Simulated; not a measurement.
# SrCoO3, r2SCAN +U: a self-consistent calculation at fixed positions

Program: an electronic-structure code (development build), plane waves with its own PAW datasets. The cell is a slab in vacuum. It was generated, and needn't be a real material.

## Input

Lengths are in Å, energies in eV and positions fractional. Keys for the starting density, mixing and convergence are left out.

```yaml
crystal:
  lattice:
    - [3.83243, 0.0, 0.0]
    - [0.05395, 3.707511, 0.0]
    - [0.0, 0.0, 15.585004]
  atoms:
    - { symbol: Sr, position: [0.029607, 0.060723, 0.200226] }
    - { symbol: Co, position: [0.46138, 0.482517, 0.069292] }
    - { symbol: O, position: [0.022613, 0.526771, 0.050938] }
    - { symbol: O, position: [0.504926, 0.958752, 0.090136] }
    - { symbol: O, position: [0.484507, 0.484735, 0.185997] }
kpoints:
  mp_grid: { grid: [5, 5, 1], shift: [0.0, 0.0, 0.0] }
magnetization:
  spin_polarized: true
scf:
  occupations: { method: fermi_dirac }
hamiltonian:
  pseudopotentials: { kind: paw }
  xc: r2scan
  hubbard:
    projectors: all-electron-ortho-atomic
    sites: [{ species: Co, l: d, u_eff: 4.93 }]
basis:
  ecutwfc: 500
```

## Result

- Free energy: -10388.6137 eV per cell, -2077.7227 eV per atom (its zero depends on the PAW datasets)
- Energy extrapolated to zero smearing: -10388.5908 eV per cell
- Valence electrons: 45
- k-points at the start of the run: 13
- Spin: collinear
- Total spin moment of the cell: about 3.3 μB

Electrons near each atom are the smooth valence density's integral over a sphere (radii in Å: Sr 1.40, Co 1.39, O 0.95). The spheres may overlap, only waves up to 11 Å⁻¹ are summed, and the values aren't ionic charges. The spin moments are the program's own, from other spheres that don't overlap.

| Atom | Electrons | Spin moment, μB |
|---|---|---|
| Sr 1 | 8.08 | 0.00 |
| Co 2 | 17.70 | 2.52 |
| O 3 | 5.64 | 0.35 |
| O 4 | 5.67 | -0.08 |
| O 5 | 5.69 | 0.02 |

Eigenvalues of the Hubbard occupation matrices (spin up; spin down):

- Co 2 3d: 0.87 0.98 0.99 0.99 1.00; 0.15 0.26 0.30 0.39 0.99

Long-wave Fourier components of the smooth valence density, as its integral over the cell times exp(-iG·r), in electrons:

| h k l | d, Å | Re | Im |
|---|---|---|---|
| 0 0 1 | 15.585 | 31.3 | -26.7 |
| 0 0 2 | 7.793 | 6.42 | -30.3 |
| 0 0 3 | 5.195 | -4.94 | -18.0 |
| 0 0 4 | 3.896 | -2.33 | -11.2 |
| 1 0 0 | 3.832 | -12.6 | -5.48 |
| 1 0 1 | 3.721 | -14.5 | 2.02 |
| 1 0 -1 | 3.721 | -8.49 | -10.1 |
| 0 1 0 | 3.708 | -13.1 | -1.97 |
| 0 1 1 | 3.607 | -14.9 | 3.93 |
| 0 1 -1 | 3.607 | -10.7 | -4.51 |
| 1 0 2 | 3.439 | -10.7 | 10.3 |
| 1 0 -2 | 3.439 | -3.40 | -13.0 |
| 0 1 2 | 3.348 | -11.5 | 11.2 |
| 0 1 -2 | 3.348 | -9.53 | -6.79 |

This state isn't known to be the ground state.
